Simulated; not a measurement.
# Ag2Ge2Nd, PBE: a self-consistent calculation at fixed positions

Program: an electronic-structure code (development build), plane waves with its own PAW datasets. The cell is a known structure type with other elements put in, then strained and with its atoms displaced. It was generated, and needn't be a real material.

## Input

Lengths are in Å, energies in eV and positions fractional. Keys for the starting density, mixing and convergence are left out.

```yaml
crystal:
  lattice:
    - [1.2e-05, 4.46121, 0.004417]
    - [4.463298, 1.2e-05, -0.008261]
    - [2.242081, 2.225036, -5.628299]
  atoms:
    - { symbol: Ag, position: [0.757086, 0.255106, 0.509515] }
    - { symbol: Ag, position: [0.260047, 0.760828, 0.486373] }
    - { symbol: Ge, position: [0.393816, 0.373924, 0.22622] }
    - { symbol: Ge, position: [0.620621, 0.625441, 0.775814] }
    - { symbol: Nd, position: [0.9973, 0.00239, 0.007069] }
kpoints:
  mp_grid: { grid: [4, 4, 3], shift: [0.0, 0.0, 0.5] }
magnetization:
  spin_polarized: false
scf:
  occupations: { method: fermi_dirac }
  lower_state_search: "off"
hamiltonian:
  pseudopotentials: { kind: paw }
  xc: pbe
basis:
  ecutwfc: 420
```

## Result

- Free energy: -31102.3167 eV per cell, -6220.4633 eV per atom (its zero depends on the PAW datasets)
- Energy extrapolated to zero smearing: -31101.9709 eV per cell
- Valence electrons: 80
- k-points at the start of the run: 26
- Spin: not polarised

Electrons near each atom are the smooth valence density's integral over a sphere (radii in Å: Ag 1.40, Ge 1.40, Nd 1.40). The spheres may overlap, only waves up to 11 Å⁻¹ are summed, and the values aren't ionic charges.

| Atom | Electrons |
|---|---|
| Ag 1 | 18.08 |
| Ag 2 | 18.09 |
| Ge 3 | 12.95 |
| Ge 4 | 12.92 |
| Nd 5 | 11.42 |

Long-wave Fourier components of the smooth valence density, as its integral over the cell times exp(-iG·r), in electrons:

| h k l | d, Å | Re | Im |
|---|---|---|---|
| 0 0 1 | 5.626 | -18.7 | -0.94 |
| 0 1 1 | 4.154 | -7.70 | -0.52 |
| 1 0 0 | 4.150 | -8.37 | 0.95 |
| 1 0 1 | 4.144 | -10.2 | 0.73 |
| 0 1 0 | 4.144 | -6.37 | -0.20 |
| 1 1 1 | 3.155 | 0.59 | 1.10 |
| 1 -1 0 | 3.155 | 0.47 | -0.62 |
| 0 1 2 | 2.877 | 11.5 | -0.67 |
| 1 0 -1 | 2.874 | 18.1 | -0.14 |
| 1 0 2 | 2.868 | 19.2 | -1.10 |
| 0 1 -1 | 2.866 | 15.1 | 0.41 |
| 0 0 2 | 2.813 | 12.0 | 0.31 |
| 1 -1 -1 | 2.757 | 33.6 | -0.12 |
| 1 1 2 | 2.753 | 33.6 | -2.58 |

This state isn't known to be the ground state.
